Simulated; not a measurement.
# KIn3B2Se8, PBEsol: a self-consistent calculation at fixed positions

Program: an electronic-structure code (development build), plane waves with its own PAW datasets. The cell is a known structure type with other elements put in, then strained and with its atoms displaced. It was generated, and needn't be a real material.

## Input

Lengths are in Å, energies in eV and positions fractional. Keys for the starting density, mixing and convergence are left out.

```yaml
crystal:
  lattice:
    - [4.024699, 6.975933, -0.005844]
    - [-4.025897, 6.976625, -0.006229]
    - [0.00031, -0.005613, 6.474843]
  atoms:
    - { symbol: K, position: [0.001599, 0.002901, 0.473751] }
    - { symbol: In, position: [0.524408, 0.450402, 0.963244] }
    - { symbol: In, position: [0.991491, 0.507429, 0.959424] }
    - { symbol: In, position: [0.458699, 0.037125, 0.972776] }
    - { symbol: B, position: [0.672188, 0.644099, 0.573964] }
    - { symbol: B, position: [0.360833, 0.297982, 0.380688] }
    - { symbol: Se, position: [0.679617, 0.643023, 0.240558] }
    - { symbol: Se, position: [0.3369, 0.352708, 0.776362] }
    - { symbol: Se, position: [0.802409, 0.355428, 0.742095] }
    - { symbol: Se, position: [0.8465, 0.833975, 0.721692] }
    - { symbol: Se, position: [0.399124, 0.800487, 0.78704] }
    - { symbol: Se, position: [0.214555, 0.648216, 0.248878] }
    - { symbol: Se, position: [0.667461, 0.179641, 0.280361] }
    - { symbol: Se, position: [0.189395, 0.204111, 0.246654] }
kpoints:
  mp_grid: { grid: [3, 3, 3], shift: [0.0, 0.0, 0.5] }
magnetization:
  spin_polarized: false
scf:
  occupations: { method: methfessel_paxton, width: 0.0146 }
  lower_state_search: "off"
hamiltonian:
  pseudopotentials: { kind: paw }
  xc: pbesol
basis:
  ecutwfc: 420
```

## Result

- Free energy: -61791.3441 eV per cell, -4413.6674 eV per atom (its zero depends on the PAW datasets)
- Energy extrapolated to zero smearing: -61791.3441 eV per cell
- Valence electrons: 182
- k-points at the start of the run: 14
- Spin: not polarised

Electrons near each atom are the smooth valence density's integral over a sphere (radii in Å: K 1.40, In 1.40, B 1.15, Se 1.40). The spheres may overlap, only waves up to 11 Å⁻¹ are summed, and the values aren't ionic charges.

| Atom | Electrons |
|---|---|
| K 1 | 8.02 |
| In 2 | 11.62 |
| In 3 | 11.31 |
| In 4 | 11.48 |
| B 5 | 2.26 |
| B 6 | 2.29 |
| Se 7 | 14.95 |
| Se 8 | 15.17 |
| Se 9 | 15.09 |
| Se 10 | 14.84 |
| Se 11 | 15.02 |
| Se 12 | 14.85 |
| Se 13 | 14.98 |
| Se 14 | 15.11 |

Long-wave Fourier components of the smooth valence density, as its integral over the cell times exp(-iG·r), in electrons:

| h k l | d, Å | Re | Im |
|---|---|---|---|
| 1 1 0 | 6.976 | -5.16 | 2.79 |
| 0 1 0 | 6.974 | -19.1 | -6.63 |
| 1 0 0 | 6.973 | -17.2 | 2.53 |
| 0 0 1 | 6.475 | 22.2 | 4.73 |
| 1 1 -1 | 4.750 | -18.1 | -1.86 |
| 0 1 -1 | 4.747 | -10.0 | 0.39 |
| 1 0 -1 | 4.747 | -10.2 | -5.95 |
| 1 0 1 | 4.743 | -27.2 | -12.3 |
| 0 1 1 | 4.743 | -24.7 | -5.06 |
| 1 1 1 | 4.742 | -14.6 | -5.23 |
| 1 2 0 | 4.027 | 2.96 | 5.57 |
| 2 1 0 | 4.027 | 2.32 | 13.6 |
| 1 -1 0 | 4.025 | 4.12 | -4.46 |
| 2 2 0 | 3.488 | -12.1 | 11.2 |

This state isn't known to be the ground state.
